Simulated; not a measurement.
# TlBr, r2SCAN: a self-consistent calculation at fixed positions

Program: an electronic-structure code (development build), plane waves with its own PAW datasets. The cell is a known structure type with other elements put in, then strained and with its atoms displaced. It was generated, and needn't be a real material.

## Input

Lengths are in Å, energies in eV and positions fractional. Keys for the starting density, mixing and convergence are left out.

```yaml
crystal:
  lattice:
    - [3.846521, 0.01243, -0.009176]
    - [0.01243, 3.839817, 0.016152]
    - [-0.009176, 0.016152, 3.83746]
  atoms:
    - { symbol: Tl, position: [0.983912, 0.083351, 0.012866] }
    - { symbol: Br, position: [0.528285, 0.518737, 0.535674] }
kpoints:
  mp_grid: { grid: [5, 5, 5], shift: [0.0, 0.0, 0.0] }
magnetization:
  spin_polarized: false
scf:
  occupations: { method: fermi_dirac }
  lower_state_search: "off"
hamiltonian:
  pseudopotentials: { kind: paw }
  xc: r2scan
basis:
  ecutwfc: 500
```

## Result

- Free energy: -14253.2558 eV per cell, -7126.6279 eV per atom (its zero depends on the PAW datasets)
- Energy extrapolated to zero smearing: -14253.2558 eV per cell
- Valence electrons: 20
- k-points at the start of the run: 63
- Spin: not polarised

Electrons near each atom are the smooth valence density's integral over a sphere (radii in Å: Tl 1.40, Br 1.40). The spheres may overlap, only waves up to 11 Å⁻¹ are summed, and the values aren't ionic charges.

| Atom | Electrons |
|---|---|
| Tl 1 | 11.18 |
| Br 2 | 6.11 |

Long-wave Fourier components of the smooth valence density, as the integral over the cell of the density times exp(-iG·r), in electrons:

| h k l | d, Å | Re | Im |
|---|---|---|---|
| 1 0 0 | 3.846 | 4.45 | 1.59 |
| 0 1 0 | 3.840 | 3.32 | -3.78 |
| 0 0 1 | 3.837 | 4.50 | 0.22 |
| 1 1 0 | 2.726 | 7.95 | -3.24 |
| 0 1 1 | 2.726 | 7.36 | -4.32 |
| 1 0 -1 | 2.723 | 8.48 | 1.23 |
| 1 0 1 | 2.710 | 8.32 | -0.81 |
| 1 -1 0 | 2.709 | 7.35 | 3.44 |
| 0 1 -1 | 2.703 | 7.88 | -2.36 |
| 1 1 1 | 2.225 | 3.05 | -1.66 |
| 1 -1 -1 | 2.223 | 2.36 | 2.84 |
| 1 1 -1 | 2.220 | 3.19 | -1.48 |
| 1 -1 1 | 2.203 | 2.82 | 2.71 |
| 2 0 0 | 1.923 | 4.02 | 0.51 |

This state isn't known to be the ground state.
